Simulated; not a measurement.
# Sm2P2, r2SCAN: a self-consistent calculation at fixed positions

Program: an electronic-structure code (development build), plane waves with its own PAW datasets. The cell is strained, with displaced atoms. It was generated, and needn't be a real material.

## Input

Lengths are in Å, energies in eV and positions fractional. Keys for the starting density, mixing and convergence are left out.

```yaml
crystal:
  lattice:
    - [-2.783433, 5.516541, 2.72401]
    - [2.839379, -0.028713, 2.83738]
    - [2.807826, 2.769047, 0.00284]
  atoms:
    - { symbol: Sm, position: [0.004014, 5.9e-05, 0.004527] }
    - { symbol: Sm, position: [0.499594, 0.483228, 0.00357] }
    - { symbol: P, position: [0.247296, 0.75158, 0.496169] }
    - { symbol: P, position: [0.763556, 0.246243, 0.48038] }
kpoints:
  mp_grid: { grid: [3, 5, 6], shift: [0.5, 0.0, 0.5] }
magnetization:
  spin_polarized: false
scf:
  occupations: { method: gaussian, width: 0.1613 }
  lower_state_search: standard
hamiltonian:
  pseudopotentials: { kind: paw }
  xc: r2scan
basis:
  ecutwfc: 500
```

## Result

- Free energy: -18030.6353 eV per cell, -4507.6588 eV per atom (its zero depends on the PAW datasets)
- Energy extrapolated to zero smearing: -18030.5540 eV per cell
- Valence electrons: 42
- k-points at the start of the run: 45
- Spin: not polarised

Electrons near each atom are the smooth valence density's integral over a sphere (radii in Å: Sm 1.40, P 1.39). The spheres may overlap, only waves up to 11 Å⁻¹ are summed, and the values aren't ionic charges.

| Atom | Electrons |
|---|---|
| Sm 1 | 13.80 |
| Sm 2 | 13.74 |
| P 3 | 4.75 |
| P 4 | 4.72 |

Long-wave Fourier components of the smooth valence density, as the integral over the cell of the density times exp(-iG·r), in electrons:

| h k l | d, Å | Re | Im |
|---|---|---|---|
| 1 0 0 | 6.372 | 0.43 | -0.39 |
| 0 1 0 | 3.420 | 0.15 | -1.03 |
| 0 1 1 | 3.396 | -0.29 | -1.11 |
| 1 0 1 | 3.360 | -0.02 | -0.32 |
| 1 -1 0 | 3.273 | 14.3 | -1.02 |
| 1 1 1 | 3.228 | 14.1 | 0.08 |
| 0 0 1 | 3.225 | 14.1 | -0.80 |
| 2 0 0 | 3.186 | 14.1 | -0.12 |
| 1 -1 -1 | 2.809 | 19.2 | -1.00 |
| 1 1 0 | 2.807 | 19.2 | 0.56 |
| 2 0 1 | 2.771 | 18.9 | -0.73 |
| 2 -1 0 | 2.578 | -0.27 | 0.40 |
| 1 0 -1 | 2.557 | -0.25 | -0.13 |
| 2 1 1 | 2.545 | -0.08 | -1.21 |

This state isn't known to be the ground state. Spin polarisation was switched off, and a magnetic state may lie much lower.
